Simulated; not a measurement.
# Ta4C2, r2SCAN: a self-consistent calculation at fixed positions

Program: an electronic-structure code (development build), plane waves with its own PAW datasets. The cell is a slab in vacuum. It was generated, and needn't be a real material.

## Input

Lengths are in Å, energies in eV and positions fractional. Keys for the starting density, mixing and convergence are left out.

```yaml
crystal:
  lattice:
    - [3.157888, 0.0, 0.0]
    - [-1.466352, -2.80292, 0.0]
    - [0.0, 0.0, 18.148594]
  atoms:
    - { symbol: Ta, position: [0.657879, 0.319374, 0.218858] }
    - { symbol: Ta, position: [0.668632, 0.295897, 0.489595] }
    - { symbol: Ta, position: [0.357286, 0.668448, 0.073794] }
    - { symbol: Ta, position: [0.31978, 0.667896, 0.355883] }
    - { symbol: C, position: [0.006315, 0.009855, 0.142215] }
    - { symbol: C, position: [0.003446, 0.995186, 0.4221] }
kpoints:
  mp_grid: { grid: [6, 6, 1], shift: [0.5, 0.0, 0.0] }
magnetization:
  spin_polarized: false
scf:
  occupations: { method: fermi_dirac }
  lower_state_search: "off"
hamiltonian:
  pseudopotentials: { kind: paw }
  xc: r2scan
basis:
  ecutwfc: 500
```

## Result

- Free energy: -40280.7657 eV per cell, -6713.4610 eV per atom (its zero depends on the PAW datasets)
- Energy extrapolated to zero smearing: -40280.7038 eV per cell
- Valence electrons: 60
- k-points at the start of the run: 18
- Spin: not polarised

Electrons near each atom are the smooth valence density's integral over a sphere (radii in Å: Ta 1.40, C 1.06). The spheres may overlap, only waves up to 11 Å⁻¹ are summed, and the values aren't ionic charges.

| Atom | Electrons |
|---|---|
| Ta 1 | 11.11 |
| Ta 2 | 11.20 |
| Ta 3 | 11.10 |
| Ta 4 | 11.32 |
| C 5 | 3.96 |
| C 6 | 4.12 |

Long-wave Fourier components of the smooth valence density, as its integral over the cell times exp(-iG·r), in electrons:

| h k l | d, Å | Re | Im |
|---|---|---|---|
| 0 0 1 | 18.149 | -7.70 | -33.9 |
| 0 0 2 | 9.074 | 6.35 | -1.47 |
| 0 0 3 | 6.050 | -8.26 | -13.2 |
| 0 0 4 | 4.537 | 0.64 | 0.00 |
| 0 0 5 | 3.630 | -3.64 | -4.21 |
| 0 0 6 | 3.025 | 0.74 | -8.20 |
| 0 1 0 | 2.803 | -5.59 | -0.78 |
| 1 0 0 | 2.798 | -7.92 | -0.03 |
| 0 1 1 | 2.770 | 0.46 | 8.99 |
| 0 1 -1 | 2.770 | -0.74 | 2.14 |
| 1 0 1 | 2.765 | -1.17 | -0.42 |
| 1 0 -1 | 2.765 | 1.09 | -8.97 |
| 1 -1 0 | 2.704 | -8.13 | 0.94 |
| 0 1 2 | 2.678 | -1.73 | 1.05 |

This state isn't known to be the ground state.
